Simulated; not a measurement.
# Ba2Y2Ag2Se6, r2SCAN: a self-consistent calculation at fixed positions

Program: an electronic-structure code (development build), plane waves with its own PAW datasets. The cell is a known structure type with other elements put in, at an estimated volume. It was generated, and needn't be a real material.

## Input

Lengths are in Å, energies in eV and positions fractional. Keys for the starting density, mixing and convergence are left out.

```yaml
crystal:
  lattice:
    - [4.306691, 0.0, 0.0]
    - [2.153345, -7.144953, 0.0]
    - [0.0, 0.0, -10.904037]
  atoms:
    - { symbol: Ba, position: [0.75483, 0.49034, 0.75] }
    - { symbol: Ba, position: [0.24517, 0.50966, 0.25] }
    - { symbol: "Y", position: [0.0, 0.0, 0.0] }
    - { symbol: "Y", position: [0.0, 0.0, 0.5] }
    - { symbol: Ag, position: [0.46833, 0.06334, 0.75] }
    - { symbol: Ag, position: [0.53167, 0.93666, 0.25] }
    - { symbol: Se, position: [0.36053, 0.27894, 0.94967] }
    - { symbol: Se, position: [0.63947, 0.72106, 0.44967] }
    - { symbol: Se, position: [0.63947, 0.72106, 0.05033] }
    - { symbol: Se, position: [0.36053, 0.27894, 0.55033] }
    - { symbol: Se, position: [0.07954, 0.84092, 0.75] }
    - { symbol: Se, position: [0.92046, 0.15908, 0.25] }
kpoints:
  mp_grid: { grid: [5, 3, 2], shift: [0.5, 0.0, 0.5] }
magnetization:
  spin_polarized: false
scf:
  occupations: { method: fermi_dirac }
  lower_state_search: "off"
hamiltonian:
  pseudopotentials: { kind: paw }
  xc: r2scan
basis:
  ecutwfc: 500
```

## Result

- Free energy: -67746.6293 eV per cell, -5645.5524 eV per atom (its zero depends on the PAW datasets)
- Energy extrapolated to zero smearing: -67746.6293 eV per cell
- Valence electrons: 176
- k-points at the start of the run: 8
- Spin: not polarised

Electrons near each atom are the smooth valence density's integral over a sphere (radii in Å: Ba 1.40, Y 1.40, Ag 1.40, Se 1.40). The spheres may overlap, only waves up to 11 Å⁻¹ are summed, and the values aren't ionic charges.

| Atom | Electrons |
|---|---|
| Ba 1 | 7.30 |
| Ba 2 | 7.30 |
| Y 3 | 8.66 |
| Y 4 | 8.66 |
| Ag 5 | 18.12 |
| Ag 6 | 18.12 |
| Se 7 | 15.09 |
| Se 8 | 15.09 |
| Se 9 | 15.09 |
| Se 10 | 15.09 |
| Se 11 | 15.15 |
| Se 12 | 15.15 |

Long-wave Fourier components of the smooth valence density, as its integral over the cell times exp(-iG·r), in electrons:

| h k l | d, Å | Re | Im |
|---|---|---|---|
| 0 1 0 | 7.145 | 40.3 | 0.00 |
| 0 1 1 | 5.976 | 7.39 | 0.00 |
| 0 1 -1 | 5.976 | -7.39 | 0.00 |
| 0 0 2 | 5.452 | -12.7 | 0.00 |
| 0 1 2 | 4.334 | -24.9 | 0.00 |
| 0 1 -2 | 4.334 | -24.9 | 0.00 |
| 1 0 0 | 4.123 | -26.0 | 0.00 |
| 1 1 0 | 4.123 | -26.0 | 0.00 |
| 1 0 1 | 3.857 | 20.1 | 0.00 |
| 1 0 -1 | 3.857 | -20.1 | 0.00 |
| 1 1 1 | 3.857 | -20.1 | 0.00 |
| 1 1 -1 | 3.857 | 20.1 | 0.00 |
| 0 2 0 | 3.572 | -14.6 | 0.00 |
| 0 2 1 | 3.395 | -8.16 | 0.00 |

This state isn't known to be the ground state.
